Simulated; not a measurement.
# S8PbMo6, BLYP: a self-consistent calculation at fixed positions

Program: an electronic-structure code (development build), plane waves with its own PAW datasets. The cell is strained, with displaced atoms. It was generated, and needn't be a real material.

## Input

Lengths are in Å, energies in eV and positions fractional. Keys for the starting density, mixing and convergence are left out.

```yaml
crystal:
  lattice:
    - [4.504466, 2.40819, 4.097659]
    - [-4.281677, 2.681196, 3.638955]
    - [0.347825, -5.215753, 3.956274]
  atoms:
    - { symbol: S, position: [0.250409, 0.2421, 0.246912] }
    - { symbol: S, position: [0.740031, 0.767058, 0.759319] }
    - { symbol: S, position: [0.371939, 0.128306, 0.734323] }
    - { symbol: S, position: [0.736552, 0.373245, 0.125633] }
    - { symbol: S, position: [0.131953, 0.719044, 0.380774] }
    - { symbol: S, position: [0.630666, 0.873547, 0.243467] }
    - { symbol: S, position: [0.262815, 0.612926, 0.907242] }
    - { symbol: S, position: [0.878129, 0.260502, 0.611728] }
    - { symbol: Pb, position: [0.011331, 0.987865, 0.006365] }
    - { symbol: Mo, position: [0.223633, 0.409878, 0.568892] }
    - { symbol: Mo, position: [0.541584, 0.232595, 0.426307] }
    - { symbol: Mo, position: [0.416211, 0.545954, 0.218919] }
    - { symbol: Mo, position: [0.767618, 0.578707, 0.408684] }
    - { symbol: Mo, position: [0.438915, 0.769506, 0.603398] }
    - { symbol: Mo, position: [0.597715, 0.420429, 0.759703] }
kpoints:
  mp_grid: { grid: [3, 3, 3], shift: [0.5, 0.5, 0.0] }
magnetization:
  spin_polarized: false
scf:
  occupations: { method: fermi_dirac }
  lower_state_search: "off"
hamiltonian:
  pseudopotentials: { kind: paw }
  xc: blyp
basis:
  ecutwfc: 420
```

## Result

- Free energy: -49007.4666 eV per cell, -3267.1644 eV per atom (its zero depends on the PAW datasets)
- Energy extrapolated to zero smearing: -49007.3660 eV per cell
- Valence electrons: 146
- k-points at the start of the run: 14
- Spin: not polarised

Electrons near each atom are the smooth valence density's integral over a sphere (radii in Å: S 1.32, Pb 1.40, Mo 1.40). The spheres may overlap, only waves up to 11 Å⁻¹ are summed, and the values aren't ionic charges.

| Atom | Electrons |
|---|---|
| S 1 | 5.78 |
| S 2 | 5.57 |
| S 3 | 5.85 |
| S 4 | 5.77 |
| S 5 | 5.68 |
| S 6 | 5.57 |
| S 7 | 5.61 |
| S 8 | 5.73 |
| Pb 9 | 11.89 |
| Mo 10 | 13.29 |
| Mo 11 | 13.41 |
| Mo 12 | 13.40 |
| Mo 13 | 13.15 |
| Mo 14 | 13.06 |
| Mo 15 | 13.28 |

Long-wave Fourier components of the smooth valence density, as its integral over the cell times exp(-iG·r), in electrons:

| h k l | d, Å | Re | Im |
|---|---|---|---|
| 0 0 1 | 6.504 | -26.5 | -0.86 |
| 1 0 0 | 6.490 | -29.3 | -1.41 |
| 0 1 0 | 6.215 | -29.1 | -2.63 |
| 1 0 1 | 4.906 | 19.5 | -1.52 |
| 1 1 0 | 4.617 | 17.1 | 1.35 |
| 0 1 -1 | 4.569 | 16.1 | 1.26 |
| 0 1 1 | 4.421 | 18.9 | 6.66 |
| 1 -1 0 | 4.371 | 17.8 | -2.58 |
| 1 0 -1 | 4.335 | 16.0 | 1.52 |
| 1 1 1 | 3.882 | 25.6 | 0.51 |
| 1 -1 1 | 3.820 | 9.56 | -2.50 |
| 1 1 -1 | 3.657 | 12.2 | -0.66 |
| 1 -1 -1 | 3.462 | 12.8 | 3.97 |
| 0 0 2 | 3.252 | -1.86 | -3.76 |

This state isn't known to be the ground state.
